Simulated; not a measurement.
# YbHAu, PBE: a self-consistent calculation at fixed positions

Program: an electronic-structure code (development build), plane waves with its own PAW datasets. The cell is a known structure type with other elements put in, then strained and with its atoms displaced. It was generated, and needn't be a real material.

## Input

Lengths are in Å, energies in eV and positions fractional. Keys for the starting density, mixing and convergence are left out.

```yaml
crystal:
  lattice:
    - [0.081655, 2.970741, 3.145492]
    - [2.942834, 0.073009, 3.154139]
    - [2.939167, 2.97572, 0.076676]
  atoms:
    - { symbol: Yb, position: [0.256026, 0.263197, 0.223047] }
    - { symbol: H, position: [0.47519, 0.498, 0.495727] }
    - { symbol: Au, position: [0.999175, 0.980237, 0.011374] }
kpoints:
  mp_grid: { grid: [5, 5, 5], shift: [0.5, 0.0, 0.0] }
magnetization:
  spin_polarized: true
scf:
  occupations: { method: methfessel_paxton, width: 0.1242 }
hamiltonian:
  pseudopotentials: { kind: paw }
  xc: pbe
basis:
  ecutwfc: 420
```

## Result

- Free energy: -26959.5805 eV per cell, -8986.5268 eV per atom (its zero depends on the PAW datasets)
- Energy extrapolated to zero smearing: -26959.5857 eV per cell
- Valence electrons: 44
- k-points at the start of the run: 63
- Spin: collinear
- Total spin moment of the cell: about 0.2 μB

Electrons near each atom are the smooth valence density's integral over a sphere (radii in Å: Yb 1.40, H 0.66, Au 1.40). The spheres may overlap, only waves up to 11 Å⁻¹ are summed, and the values aren't ionic charges. The spin moments are the program's own, from other spheres that don't overlap.

| Atom | Electrons | Spin moment, μB |
|---|---|---|
| Yb 1 | 22.41 | 0.20 |
| H 2 | 0.58 | 0.01 |
| Au 3 | 18.17 | 0.00 |

Long-wave Fourier components of the smooth valence density, as its integral over the cell times exp(-iG·r), in electrons:

| h k l | d, Å | Re | Im |
|---|---|---|---|
| 1 1 1 | 3.528 | 11.6 | 18.5 |
| 0 1 0 | 3.414 | 10.7 | -16.0 |
| 0 0 1 | 3.413 | 15.1 | -18.3 |
| 1 0 0 | 3.400 | 11.5 | -17.6 |
| 1 1 0 | 3.110 | -3.91 | 3.74 |
| 1 0 1 | 2.935 | -3.92 | -2.76 |
| 0 1 1 | 2.899 | -4.01 | -0.76 |
| 2 1 1 | 2.159 | 21.3 | 0.82 |
| 1 2 1 | 2.151 | 21.1 | 1.11 |
| 0 1 -1 | 2.112 | 20.2 | -1.65 |
| 1 0 -1 | 2.091 | 20.3 | -1.92 |
| 1 1 2 | 2.090 | 20.3 | 2.71 |
| 1 -1 0 | 2.036 | 19.8 | -0.25 |
| 2 2 1 | 1.884 | 5.03 | -10.0 |

This state isn't known to be the ground state.
